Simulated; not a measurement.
# Ba2B2O6Mg, a composed functional: a self-consistent calculation at fixed positions

Program: an electronic-structure code (development build), plane waves with its own PAW datasets. The cell is strained, with displaced atoms. It was generated, and needn't be a real material. It carries a charge of -1 e.

## Input

Lengths are in Å, energies in eV and positions fractional. Keys for the starting density, mixing and convergence are left out.

```yaml
crystal:
  lattice:
    - [2.625145, 4.70535, 0.002283]
    - [-2.489592, 4.627089, -0.078208]
    - [0.037772, -3.155991, 5.246223]
  atoms:
    - { symbol: Ba, position: [0.227754, 0.223341, 0.675793] }
    - { symbol: Ba, position: [0.778771, 0.77236, 0.325716] }
    - { symbol: B, position: [0.407781, 0.409783, 0.22653] }
    - { symbol: B, position: [0.585705, 0.594845, 0.767557] }
    - { symbol: O, position: [0.263108, 0.713437, 0.236798] }
    - { symbol: O, position: [0.260876, 0.262702, 0.234483] }
    - { symbol: O, position: [0.710616, 0.260414, 0.229184] }
    - { symbol: O, position: [0.735204, 0.291267, 0.768562] }
    - { symbol: O, position: [0.29642, 0.733638, 0.768844] }
    - { symbol: O, position: [0.741705, 0.740141, 0.773731] }
    - { symbol: Mg, position: [0.002388, 0.998554, 0.001977] }
kpoints:
  mp_grid: { grid: [4, 4, 4], shift: [0.0, 0.0, 0.5] }
magnetization:
  spin_polarized: false
scf:
  occupations: { method: fermi_dirac }
  lower_state_search: "off"
hamiltonian:
  pseudopotentials: { kind: paw }
  xc: { exchange: { slater: 0.26, b88: 0.74 }, correlation: pbe }
total_charge: -1
basis:
  ecutwfc: 420
```

## Result

- Free energy: -17415.7374 eV per cell, -1583.2489 eV per atom (its zero depends on the PAW datasets)
- Energy extrapolated to zero smearing: -17415.6880 eV per cell
- Valence electrons: 73
- k-points at the start of the run: 32
- Spin: not polarised

Electrons near each atom are the smooth valence density's integral over a sphere (radii in Å: Ba 1.40, B 1.15, O 0.95, Mg 1.40). The spheres may overlap, only waves up to 11 Å⁻¹ are summed, and the values aren't ionic charges.

| Atom | Electrons |
|---|---|
| Ba 1 | 7.61 |
| Ba 2 | 7.60 |
| B 3 | 5.62 |
| B 4 | 5.82 |
| O 5 | 5.95 |
| O 6 | 5.90 |
| O 7 | 5.92 |
| O 8 | 5.94 |
| O 9 | 5.96 |
| O 10 | 5.91 |
| Mg 11 | 9.81 |

Long-wave Fourier components of the smooth valence density, as the integral over the cell of the density times exp(-iG·r), in electrons:

| h k l | d, Å | Re | Im |
|---|---|---|---|
| 0 0 1 | 5.218 | 6.85 | -0.12 |
| 1 1 -1 | 4.492 | 2.87 | 0.09 |
| 1 0 0 | 4.384 | 2.43 | -0.17 |
| 0 1 0 | 4.220 | 2.58 | 0.12 |
| 1 1 0 | 3.976 | 9.42 | 0.08 |
| 0 1 -1 | 3.914 | 9.47 | 0.21 |
| 1 0 -1 | 3.894 | 9.46 | 0.83 |
| 1 1 -2 | 3.024 | 1.42 | 0.44 |
| 1 0 1 | 2.994 | 1.36 | -0.13 |
| 0 1 1 | 2.881 | 1.37 | -0.18 |
| 2 1 -1 | 2.693 | 6.59 | 0.20 |
| 1 2 -1 | 2.622 | 6.19 | 0.24 |
| 0 0 2 | 2.609 | -22.1 | 0.38 |
| 0 1 -2 | 2.601 | 17.6 | 0.32 |

This state isn't known to be the ground state.
